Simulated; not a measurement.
# Mg2V4O8, PBE +U: a self-consistent calculation at fixed positions

Program: an electronic-structure code (development build), plane waves with its own PAW datasets. The cell matches entry 9009793 of the Crystallography Open Database, at 1.044 times its volume per atom.

## Input

Lengths are in Å, energies in eV and positions fractional. Keys for the starting density, mixing and convergence are left out.

```yaml
crystal:
  lattice:
    - [0.0, 4.25752542, 4.25752542]
    - [4.25752542, 0.0, 4.25752542]
    - [4.25752542, 4.25752542, 0.0]
  atoms:
    - { symbol: Mg, position: [0.0, 0.0, 0.0] }
    - { symbol: Mg, position: [0.25, 0.25, 0.25] }
    - { symbol: V, position: [0.625, 0.625, 0.625] }
    - { symbol: V, position: [0.125, 0.625, 0.625] }
    - { symbol: V, position: [0.625, 0.625, 0.125] }
    - { symbol: V, position: [0.625, 0.125, 0.625] }
    - { symbol: O, position: [0.389, 0.389, 0.389] }
    - { symbol: O, position: [0.417, 0.861, 0.861] }
    - { symbol: O, position: [0.389, 0.389, 0.833] }
    - { symbol: O, position: [0.861, 0.417, 0.861] }
    - { symbol: O, position: [0.833, 0.389, 0.389] }
    - { symbol: O, position: [0.861, 0.861, 0.861] }
    - { symbol: O, position: [0.389, 0.833, 0.389] }
    - { symbol: O, position: [0.861, 0.861, 0.417] }
kpoints:
  mp_grid: { grid: [4, 4, 4], shift: [0.0, 0.0, 0.0] }
magnetization:
  spin_polarized: true
scf:
  occupations: { method: fermi_dirac }
hamiltonian:
  pseudopotentials: { kind: paw }
  xc: pbe
  hubbard:
    projectors: all-electron-ortho-atomic
    sites: [{ species: V, l: d, u_eff: 6.87 }]
basis:
  ecutwfc: 420
```

## Result

- Free energy: -20034.6299 eV per cell, -1431.0450 eV per atom (its zero depends on the PAW datasets)
- Energy extrapolated to zero smearing: -20034.6299 eV per cell
- Valence electrons: 120
- k-points at the start of the run: 36 (the crystal's symmetry wasn't imposed)
- Spin: collinear
- Total spin moment of the cell: about 0.0 μB

Electrons near each atom are the smooth valence density's integral over a sphere (radii in Å: Mg 1.40, V 1.40, O 0.95). The spheres may overlap, only waves up to 11 Å⁻¹ are summed, and the values aren't ionic charges. The spin moments are the program's own, from other spheres that don't overlap.

| Atom | Electrons | Spin moment, μB |
|---|---|---|
| Mg 1 | 9.42 | 0.00 |
| Mg 2 | 9.42 | 0.00 |
| V 3 | 12.74 | 1.57 |
| V 4 | 12.74 | -1.57 |
| V 5 | 12.75 | 1.57 |
| V 6 | 12.75 | -1.57 |
| O 7 | 5.82 | 0.01 |
| O 8 | 5.82 | -0.01 |
| O 9 | 5.82 | 0.00 |
| O 10 | 5.82 | 0.00 |
| O 11 | 5.82 | -0.01 |
| O 12 | 5.82 | 0.01 |
| O 13 | 5.82 | 0.00 |
| O 14 | 5.82 | 0.00 |

Long-wave Fourier components of the smooth valence density, as its integral over the cell times exp(-iG·r), in electrons:

| h k l | d, Å | Re | Im |
|---|---|---|---|
| 0 0 1 | 4.916 | -10.6 | 10.6 |
| 0 1 0 | 4.916 | -10.6 | 10.6 |
| 1 0 0 | 4.916 | -10.6 | 10.6 |
| 1 1 1 | 4.916 | -10.6 | -10.6 |
| 0 1 -1 | 3.010 | 15.5 | 0.00 |
| 1 0 -1 | 3.010 | 15.3 | 0.00 |
| 1 1 2 | 3.010 | 15.4 | 0.00 |
| 1 2 1 | 3.010 | 15.3 | 0.00 |
| 1 -1 0 | 3.010 | 15.4 | 0.00 |
| 2 1 1 | 3.010 | 15.5 | 0.00 |
| 0 1 2 | 2.567 | 15.9 | 15.9 |
| 0 2 1 | 2.567 | 15.9 | 15.9 |
| 1 0 2 | 2.567 | 15.9 | 15.9 |
| 1 1 -1 | 2.567 | 15.9 | -15.9 |

This state isn't known to be the ground state.
